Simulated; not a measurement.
# La2S2F2, a composed functional: a self-consistent calculation at fixed positions

Program: an electronic-structure code (development build), plane waves with its own PAW datasets. The cell is a known structure type with other elements put in, at an estimated volume, with no exact symmetry. It was generated, and needn't be a real material.

## Input

Lengths are in Å, energies in eV and positions fractional. Keys for the starting density, mixing and convergence are left out.

```yaml
crystal:
  lattice:
    - [4.16123849, 0.00448913, -0.04465408]
    - [0.00448913, 4.01787634, -0.06431137]
    - [-0.07734291, -0.11139195, 7.29774298]
  atoms:
    - { symbol: La, position: [0.228591, 0.229172, 0.239372] }
    - { symbol: La, position: [0.747867, 0.739613, 0.774099] }
    - { symbol: S, position: [0.260601, 0.255373, 0.661591] }
    - { symbol: S, position: [0.758902, 0.737872, 0.335034] }
    - { symbol: F, position: [0.738888, 0.256553, 0.998578] }
    - { symbol: F, position: [0.241383, 0.764102, 0.001145] }
kpoints:
  mp_grid: { grid: [4, 5, 3], shift: [0.5, 0.0, 0.5] }
magnetization:
  spin_polarized: false
scf:
  occupations: { method: cold, width: 0.0226 }
  lower_state_search: "off"
hamiltonian:
  pseudopotentials: { kind: paw }
  xc: { exchange: { pbe: 0.61, b88: 0.39 }, correlation: pbe }
basis:
  ecutwfc: 420
```

## Result

- Free energy: -15956.7111 eV per cell, -2659.4519 eV per atom (its zero depends on the PAW datasets)
- Energy extrapolated to zero smearing: -15956.7111 eV per cell
- Valence electrons: 48
- k-points at the start of the run: 30
- Spin: not polarised

Electrons near each atom are the smooth valence density's integral over a sphere (radii in Å: La 1.40, S 1.32, F 0.96). The spheres may overlap, only waves up to 11 Å⁻¹ are summed, and the values aren't ionic charges.

| Atom | Electrons |
|---|---|
| La 1 | 8.08 |
| La 2 | 8.06 |
| S 3 | 5.37 |
| S 4 | 5.37 |
| F 5 | 6.69 |
| F 6 | 6.70 |

Long-wave Fourier components of the smooth valence density, as its integral over the cell times exp(-iG·r), in electrons:

| h k l | d, Å | Re | Im |
|---|---|---|---|
| 0 0 1 | 7.294 | 9.87 | -0.13 |
| 1 0 0 | 4.160 | 0.60 | 0.04 |
| 0 1 0 | 4.016 | 0.24 | 0.00 |
| 1 0 -1 | 3.647 | 4.37 | 1.69 |
| 0 0 2 | 3.647 | -1.64 | 0.83 |
| 1 0 1 | 3.581 | -4.34 | -0.66 |
| 0 1 -1 | 3.566 | 4.57 | 1.37 |
| 0 1 1 | 3.473 | -3.47 | -0.39 |
| 1 1 0 | 2.892 | -1.60 | -1.09 |
| 1 -1 0 | 2.887 | 1.78 | -1.97 |
| 1 0 -2 | 2.772 | 5.24 | -0.18 |
| 0 1 -2 | 2.743 | 5.40 | 0.21 |
| 1 1 -1 | 2.724 | 12.8 | -0.22 |
| 1 0 2 | 2.714 | -5.97 | 0.17 |

This state isn't known to be the ground state.
